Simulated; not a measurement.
# ReO6ZnSr2, r2SCAN: a self-consistent calculation at fixed positions

Program: an electronic-structure code (development build), plane waves with its own PAW datasets. The cell is a known structure type with other elements put in, then strained and with its atoms displaced. It was generated, and needn't be a real material.

## Input

Lengths are in Å, energies in eV and positions fractional. Keys for the starting density, mixing and convergence are left out.

```yaml
crystal:
  lattice:
    - [0.003063, 5.732209, 0.003913]
    - [5.722992, 0.003063, 0.002233]
    - [2.86144, 2.864854, -4.06135]
  atoms:
    - { symbol: Re, position: [0.003897, 0.999564, 0.997413] }
    - { symbol: O, position: [0.245709, 0.246926, 0.002595] }
    - { symbol: O, position: [0.248422, 0.745092, 0.999579] }
    - { symbol: O, position: [0.770688, 0.769291, 0.969881] }
    - { symbol: O, position: [0.749272, 0.236167, 0.009122] }
    - { symbol: Zn, position: [0.514375, 0.488925, 0.003038] }
    - { symbol: O, position: [0.259651, 0.281711, 0.469472] }
    - { symbol: O, position: [0.737249, 0.757984, 0.499884] }
    - { symbol: Sr, position: [0.749482, 0.252723, 0.499024] }
    - { symbol: Sr, position: [0.247917, 0.753854, 0.49114] }
kpoints:
  mp_grid: { grid: [4, 4, 5], shift: [0.0, 0.0, 0.5] }
magnetization:
  spin_polarized: false
scf:
  occupations: { method: cold, width: 0.0354 }
  lower_state_search: "off"
hamiltonian:
  pseudopotentials: { kind: paw }
  xc: r2scan
basis:
  ecutwfc: 500
```

## Result

- Free energy: -24734.9330 eV per cell, -2473.4933 eV per atom (its zero depends on the PAW datasets)
- Energy extrapolated to zero smearing: -24734.9328 eV per cell
- Valence electrons: 83
- k-points at the start of the run: 42
- Spin: not polarised

Electrons near each atom are the smooth valence density's integral over a sphere (radii in Å: Re 1.40, O 0.95, Zn 1.40, Sr 1.40). The spheres may overlap, only waves up to 11 Å⁻¹ are summed, and the values aren't ionic charges.

| Atom | Electrons |
|---|---|
| Re 1 | 13.83 |
| O 2 | 5.69 |
| O 3 | 5.67 |
| O 4 | 5.70 |
| O 5 | 5.72 |
| Zn 6 | 11.93 |
| O 7 | 5.68 |
| O 8 | 5.67 |
| Sr 9 | 7.97 |
| Sr 10 | 7.97 |

Long-wave Fourier components of the smooth valence density, as its integral over the cell times exp(-iG·r), in electrons:

| h k l | d, Å | Re | Im |
|---|---|---|---|
| 1 0 0 | 4.688 | 1.31 | 0.55 |
| 1 0 1 | 4.682 | 0.55 | 0.96 |
| 0 1 0 | 4.681 | 1.42 | -0.61 |
| 0 1 1 | 4.678 | 0.78 | -0.28 |
| 0 0 1 | 4.064 | 17.8 | -0.79 |
| 1 1 1 | 4.052 | 17.9 | -0.29 |
| 1 -1 0 | 4.048 | 17.7 | -0.22 |
| 1 1 0 | 2.872 | 16.0 | 2.04 |
| 1 -1 -1 | 2.869 | 15.6 | -2.40 |
| 1 -1 1 | 2.868 | 15.8 | -1.61 |
| 1 1 2 | 2.868 | 15.8 | -1.18 |
| 2 0 1 | 2.866 | 15.5 | -0.21 |
| 0 2 1 | 2.861 | 15.6 | -0.93 |
| 1 0 -1 | 2.451 | 1.36 | 0.01 |

This state isn't known to be the ground state.
